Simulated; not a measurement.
# F8Li4Cs4, PBE: a self-consistent calculation at fixed positions

Program: an electronic-structure code (development build), plane waves with its own PAW datasets. The cell is disordered. It was generated, and needn't be a real material.

## Input

Lengths are in Å, energies in eV and positions fractional. Keys for the starting density, mixing and convergence are left out.

```yaml
crystal:
  lattice:
    - [8.242136, 0.019888, -0.442552]
    - [0.917481, 6.015399, 0.703024]
    - [1.029205, 0.397896, 6.56202]
  atoms:
    - { symbol: F, position: [0.379657, 0.814509, 0.440585] }
    - { symbol: F, position: [0.37809, 0.807807, 0.963336] }
    - { symbol: Li, position: [0.790886, 0.364947, 0.120303] }
    - { symbol: Li, position: [0.142548, 0.835362, 0.248283] }
    - { symbol: Li, position: [0.486265, 0.365601, 0.18224] }
    - { symbol: Li, position: [0.899952, 0.183695, 0.811419] }
    - { symbol: Cs, position: [0.103145, 0.314416, 0.378881] }
    - { symbol: Cs, position: [0.12486, 0.729275, 0.746888] }
    - { symbol: Cs, position: [0.601719, 0.572431, 0.714612] }
    - { symbol: Cs, position: [0.682417, 0.880044, 0.149917] }
    - { symbol: F, position: [0.969168, 0.083135, 0.109189] }
    - { symbol: F, position: [0.773324, 0.178289, 0.42348] }
    - { symbol: F, position: [0.271603, 0.343336, 0.991924] }
    - { symbol: F, position: [0.090426, 0.261383, 0.974311] }
    - { symbol: F, position: [0.415322, 0.07676, 0.369443] }
    - { symbol: F, position: [0.287726, 0.600515, 0.102852] }
kpoints:
  mp_grid: { grid: [3, 3, 3], shift: [0.5, 0.0, 0.0] }
magnetization:
  spin_polarized: false
scf:
  occupations: { method: fermi_dirac }
  lower_state_search: "off"
hamiltonian:
  pseudopotentials: { kind: paw }
  xc: pbe
basis:
  ecutwfc: 420
```

## Result

- Free energy: -29963.6217 eV per cell, -1872.7264 eV per atom (its zero depends on the PAW datasets)
- Energy extrapolated to zero smearing: -29963.4932 eV per cell
- Valence electrons: 104
- k-points at the start of the run: 14
- Spin: not polarised

Electrons near each atom are the smooth valence density's integral over a sphere (radii in Å: F 0.96, Li 1.40, Cs 1.40). The spheres may overlap, only waves up to 11 Å⁻¹ are summed, and the values aren't ionic charges.

| Atom | Electrons |
|---|---|
| F 1 | 6.69 |
| F 2 | 6.69 |
| Li 3 | 2.78 |
| Li 4 | 2.63 |
| Li 5 | 2.73 |
| Li 6 | 2.62 |
| Cs 7 | 6.72 |
| Cs 8 | 6.71 |
| Cs 9 | 6.70 |
| Cs 10 | 6.71 |
| F 11 | 6.75 |
| F 12 | 6.64 |
| F 13 | 6.67 |
| F 14 | 6.72 |
| F 15 | 6.71 |
| F 16 | 6.74 |

Long-wave Fourier components of the smooth valence density, as its integral over the cell times exp(-iG·r), in electrons:

| h k l | d, Å | Re | Im |
|---|---|---|---|
| 1 0 0 | 8.143 | -1.21 | -18.7 |
| 0 0 1 | 6.508 | 15.0 | -16.9 |
| 0 1 0 | 5.957 | 4.64 | -4.53 |
| 1 0 1 | 5.282 | 6.33 | -8.28 |
| 1 1 0 | 5.134 | 9.61 | -11.5 |
| 1 0 -1 | 4.906 | 8.70 | -13.0 |
| 0 1 1 | 4.860 | -16.6 | -12.9 |
| 1 -1 0 | 4.537 | -7.09 | 25.4 |
| 1 1 1 | 4.506 | 4.94 | 6.31 |
| 2 0 0 | 4.071 | -5.69 | 5.07 |
| 0 1 -1 | 4.041 | 1.64 | 9.34 |
| 1 -1 -1 | 3.905 | 7.32 | 11.5 |
| 1 1 -1 | 3.680 | -2.27 | -0.54 |
| 2 1 0 | 3.584 | 5.96 | 8.94 |

This state isn't known to be the ground state.
